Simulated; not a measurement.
# Se4Re2, HSE06: a self-consistent calculation at fixed positions

Program: an electronic-structure code (development build), plane waves with its own PAW datasets. The cell is a crystal's, with a point defect. It was generated, and needn't be a real material.

## Input

Lengths are in Å, energies in eV and positions fractional. Keys for the starting density, mixing and convergence are left out.

```yaml
crystal:
  lattice:
    - [3.858025, 0.028066, -0.002863]
    - [0.028066, 3.908239, -0.036719]
    - [-0.00585, -0.075025, 8.037258]
  atoms:
    - { symbol: Se, position: [0.005983, 0.975488, 0.019355] }
    - { symbol: Se, position: [0.495021, 0.477851, 0.020151] }
    - { symbol: Se, position: [0.516781, 0.998475, 0.640797] }
    - { symbol: Re, position: [0.993362, 0.507989, 0.372235], spin: 2.0 }
    - { symbol: Re, position: [0.500672, 0.01883, 0.25337], spin: -2.0 }
    - { symbol: Se, position: [0.997125, 0.537344, 0.730751] }
kpoints:
  mp_grid: { grid: [5, 5, 3], shift: [0, 0, 0] }
magnetization:
  spin_polarized: true
scf:
  occupations: { method: cold, width: 0.0154 }
hamiltonian:
  pseudopotentials: { kind: paw }
  xc: hse06
total_charge: 2
basis:
  ecutwfc: 420
```

## Result

- Free energy: -43639.9706 eV per cell, -7273.3284 eV per atom (its zero depends on the PAW datasets)
- Energy extrapolated to zero smearing: -43639.9706 eV per cell
- Valence electrons: 92
- k-points at the start of the run: 38
- Spin: collinear
- Total spin moment of the cell: about 1.8 μB

Electrons near each atom are the smooth valence density's integral over a sphere (radii in Å: Se 1.40, Re 1.40). The spheres may overlap, only waves up to 11 Å⁻¹ are summed, and the values aren't ionic charges. The spin moments are the program's own, from other spheres that don't overlap.

| Atom | Electrons | Spin moment, μB |
|---|---|---|
| Se 1 | 14.82 | 0.11 |
| Se 2 | 14.81 | 0.12 |
| Se 3 | 14.49 | 0.18 |
| Re 4 | 12.88 | 2.71 |
| Re 5 | 13.15 | -1.47 |
| Se 6 | 14.58 | -0.09 |

Long-wave Fourier components of the smooth valence density, as its integral over the cell times exp(-iG·r), in electrons:

| h k l | d, Å | Re | Im |
|---|---|---|---|
| 0 0 1 | 8.036 | 8.66 | -0.66 |
| 0 0 2 | 4.018 | -1.16 | -10.6 |
| 0 1 0 | 3.907 | 0.28 | 2.43 |
| 1 0 0 | 3.858 | 0.02 | 1.14 |
| 0 1 -1 | 3.540 | 3.80 | 4.29 |
| 0 1 1 | 3.489 | -3.39 | -5.30 |
| 1 0 -1 | 3.479 | 0.68 | -7.19 |
| 1 0 1 | 3.476 | -1.20 | 3.44 |
| 0 1 -2 | 2.828 | 0.09 | 13.6 |
| 1 0 -2 | 2.785 | -1.33 | -15.9 |
| 1 0 2 | 2.781 | -0.12 | 13.7 |
| 0 1 2 | 2.775 | 0.91 | -15.9 |
| 1 1 0 | 2.765 | -14.4 | 7.05 |
| 1 -1 0 | 2.726 | -14.1 | -5.89 |

This state isn't known to be the ground state.
